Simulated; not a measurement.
# Be6Li6P6, r2SCAN: a self-consistent calculation at fixed positions

Program: an electronic-structure code (development build), plane waves with its own PAW datasets. The cell is a slab in vacuum. It was generated, and needn't be a real material.

## Input

Lengths are in Å, energies in eV and positions fractional. Keys for the starting density, mixing and convergence are left out.

```yaml
crystal:
  lattice:
    - [3.681055, 0.0, 0.0]
    - [0.056031, 3.65846, 0.0]
    - [0.0, 0.0, 33.3618178]
  atoms:
    - { symbol: Be, position: [0.986794, 0.990548, 0.31636309] }
    - { symbol: Be, position: [0.966627, 0.004754, 0.50011812] }
    - { symbol: Be, position: [0.960834, 0.012041, 0.68493966] }
    - { symbol: Be, position: [0.480159, 0.495852, 0.31511811] }
    - { symbol: Be, position: [0.468824, 0.506925, 0.50033021] }
    - { symbol: Be, position: [0.454946, 0.497353, 0.68436459] }
    - { symbol: Li, position: [0.504365, 0.000441, 0.25393742] }
    - { symbol: Li, position: [0.476464, 0.00811, 0.43914866] }
    - { symbol: Li, position: [0.453892, 0.996268, 0.6228511] }
    - { symbol: Li, position: [0.98464, 0.510865, 0.37992424] }
    - { symbol: Li, position: [0.95993, 0.505772, 0.56375859] }
    - { symbol: Li, position: [0.948167, 0.508197, 0.74606258] }
    - { symbol: P, position: [0.480496, 0.014717, 0.35637742] }
    - { symbol: P, position: [0.454141, 0.018532, 0.54018246] }
    - { symbol: P, position: [0.446525, 0.018048, 0.72351157] }
    - { symbol: P, position: [0.996943, 0.49689, 0.27599958] }
    - { symbol: P, position: [0.992414, 0.496745, 0.46015034] }
    - { symbol: P, position: [0.94824, 0.497353, 0.64360189] }
kpoints:
  mp_grid: { grid: [5, 5, 1], shift: [0.5, 0.5, 0.0] }
magnetization:
  spin_polarized: false
scf:
  occupations: { method: fermi_dirac }
hamiltonian:
  pseudopotentials: { kind: paw }
  xc: r2scan
basis:
  ecutwfc: 500
```

## Result

- Free energy: -6356.8114 eV per cell, -353.1562 eV per atom (its zero depends on the PAW datasets)
- Energy extrapolated to zero smearing: -6356.8114 eV per cell
- Valence electrons: 60
- k-points at the start of the run: 13
- Spin: not polarised

Electrons near each atom are the smooth valence density's integral over a sphere (radii in Å: Be 1.31, Li 1.40, P 1.39). The spheres may overlap, only waves up to 11 Å⁻¹ are summed, and the values aren't ionic charges.

| Atom | Electrons |
|---|---|
| Be 1 | 2.08 |
| Be 2 | 2.09 |
| Be 3 | 2.10 |
| Be 4 | 2.09 |
| Be 5 | 2.10 |
| Be 6 | 2.10 |
| Li 7 | 2.57 |
| Li 8 | 2.69 |
| Li 9 | 2.69 |
| Li 10 | 2.66 |
| Li 11 | 2.67 |
| Li 12 | 2.56 |
| P 13 | 4.70 |
| P 14 | 4.72 |
| P 15 | 4.73 |
| P 16 | 4.71 |
| P 17 | 4.73 |
| P 18 | 4.70 |

Long-wave Fourier components of the smooth valence density, as its integral over the cell times exp(-iG·r), in electrons:

| h k l | d, Å | Re | Im |
|---|---|---|---|
| 0 0 1 | 33.362 | -34.5 | 0.09 |
| 0 0 2 | 16.681 | -5.75 | -0.12 |
| 0 0 3 | 11.121 | 11.4 | 0.00 |
| 0 0 4 | 8.341 | 6.76 | 0.19 |
| 0 0 5 | 6.672 | -10.3 | -0.23 |
| 0 0 6 | 5.560 | -0.71 | 0.11 |
| 0 0 7 | 4.766 | 1.96 | -0.02 |
| 0 0 8 | 4.170 | 4.83 | 0.08 |
| 0 0 9 | 3.707 | -0.99 | -0.16 |
| 1 0 0 | 3.681 | 0.07 | -0.51 |
| 0 1 0 | 3.659 | -0.04 | -0.82 |
| 1 0 1 | 3.658 | -0.19 | 0.69 |
| 1 0 -1 | 3.658 | 0.05 | 0.32 |
| 0 1 1 | 3.637 | 0.18 | 0.27 |

This state isn't known to be the ground state.
